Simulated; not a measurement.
# Ag4As4Hg4S12, r2SCAN: a self-consistent calculation at fixed positions

Program: an electronic-structure code (development build), plane waves with its own PAW datasets. The cell is a crystal's, with a point defect. It was generated, and needn't be a real material. It carries a charge of -2 e.

## Input

Lengths are in Å, energies in eV and positions fractional. Keys for the starting density, mixing and convergence are left out.

```yaml
crystal:
  lattice:
    - [-7.741215, -0.037193, -0.023889]
    - [3.5005, -5.631535, 9.018522]
    - [-1.377382, 5.686107, 3.026082]
  atoms:
    - { symbol: Ag, position: [0.257871, 0.502651, 0.535914] }
    - { symbol: As, position: [0.75198, 0.988479, 0.045706] }
    - { symbol: Ag, position: [0.267658, 0.008869, 0.972785] }
    - { symbol: Ag, position: [0.761636, 0.486767, 0.467437] }
    - { symbol: Hg, position: [0.571456, 0.340141, 0.031372] }
    - { symbol: Hg, position: [0.049815, 0.831373, 0.44558] }
    - { symbol: Hg, position: [0.867364, 0.175161, 0.542177] }
    - { symbol: Hg, position: [0.364451, 0.652397, 0.022274] }
    - { symbol: As, position: [0.082662, 0.334258, 0.023287] }
    - { symbol: As, position: [0.550817, 0.836266, 0.539374] }
    - { symbol: Ag, position: [0.389311, 0.166495, 0.465112] }
    - { symbol: As, position: [0.899919, 0.681424, 0.002886] }
    - { symbol: S, position: [0.785891, 0.184089, 0.188028] }
    - { symbol: S, position: [0.248887, 0.69101, 0.732368] }
    - { symbol: S, position: [0.273509, 0.209195, 0.248663] }
    - { symbol: S, position: [0.778594, 0.696174, 0.676915] }
    - { symbol: S, position: [0.132485, 0.104721, 0.67708] }
    - { symbol: S, position: [0.555574, 0.562643, 0.146576] }
    - { symbol: S, position: [0.922243, 0.358978, 0.758962] }
    - { symbol: S, position: [0.374929, 0.866624, 0.34247] }
    - { symbol: S, position: [0.588995, 0.015867, 0.748892] }
    - { symbol: S, position: [0.069758, 0.521429, 0.263655] }
    - { symbol: S, position: [0.445535, 0.390558, 0.645121] }
    - { symbol: S, position: [0.951024, 0.88212, 0.150891] }
kpoints:
  mp_grid: { grid: [3, 2, 3], shift: [0.0, 0.5, 0.0] }
magnetization:
  spin_polarized: false
scf:
  occupations: { method: fermi_dirac }
  lower_state_search: "off"
hamiltonian:
  pseudopotentials: { kind: paw }
  xc: r2scan
total_charge: -2
basis:
  ecutwfc: 500
```

## Result

- Free energy: -116032.7107 eV per cell, -4834.6963 eV per atom (its zero depends on the PAW datasets)
- Energy extrapolated to zero smearing: -116032.6069 eV per cell
- Valence electrons: 290
- k-points at the start of the run: 9
- Spin: not polarised

Electrons near each atom are the smooth valence density's integral over a sphere (radii in Å: Ag 1.40, As 1.40, Hg 1.40, S 1.32). The spheres may overlap, only waves up to 11 Å⁻¹ are summed, and the values aren't ionic charges.

| Atom | Electrons |
|---|---|
| Ag 1 | 18.17 |
| As 2 | 13.99 |
| Ag 3 | 17.98 |
| Ag 4 | 18.12 |
| Hg 5 | 18.55 |
| Hg 6 | 18.73 |
| Hg 7 | 18.69 |
| Hg 8 | 18.72 |
| As 9 | 13.77 |
| As 10 | 14.11 |
| Ag 11 | 18.67 |
| As 12 | 13.82 |
| S 13 | 5.38 |
| S 14 | 5.40 |
| S 15 | 5.71 |
| S 16 | 5.27 |
| S 17 | 5.43 |
| S 18 | 5.37 |
| S 19 | 5.39 |
| S 20 | 5.48 |
| S 21 | 5.40 |
| S 22 | 5.37 |
| S 23 | 5.36 |
| S 24 | 5.50 |

Long-wave Fourier components of the smooth valence density, as the integral over the cell of the density times exp(-iG·r), in electrons:

| h k l | d, Å | Re | Im |
|---|---|---|---|
| 0 1 0 | 10.605 | -4.84 | -6.06 |
| 1 0 0 | 7.242 | -2.52 | -10.6 |
| 1 -1 0 | 7.023 | -3.55 | -6.65 |
| 0 0 1 | 6.433 | -8.88 | -9.16 |
| 0 1 -1 | 5.681 | -0.04 | 4.26 |
| 1 -1 1 | 5.350 | -11.0 | -2.74 |
| 0 1 1 | 5.335 | 1.52 | 5.88 |
| 0 2 0 | 5.303 | 0.55 | -2.34 |
| 1 1 0 | 5.297 | 10.1 | 5.55 |
| 1 0 1 | 5.285 | -4.20 | -4.41 |
| 1 -2 0 | 5.046 | 2.61 | -7.30 |
| 1 0 -1 | 4.443 | -6.76 | -0.53 |
| 1 -2 1 | 4.392 | 8.20 | -11.3 |
| 1 -1 -1 | 4.305 | 20.7 | 5.87 |

This state isn't known to be the ground state.
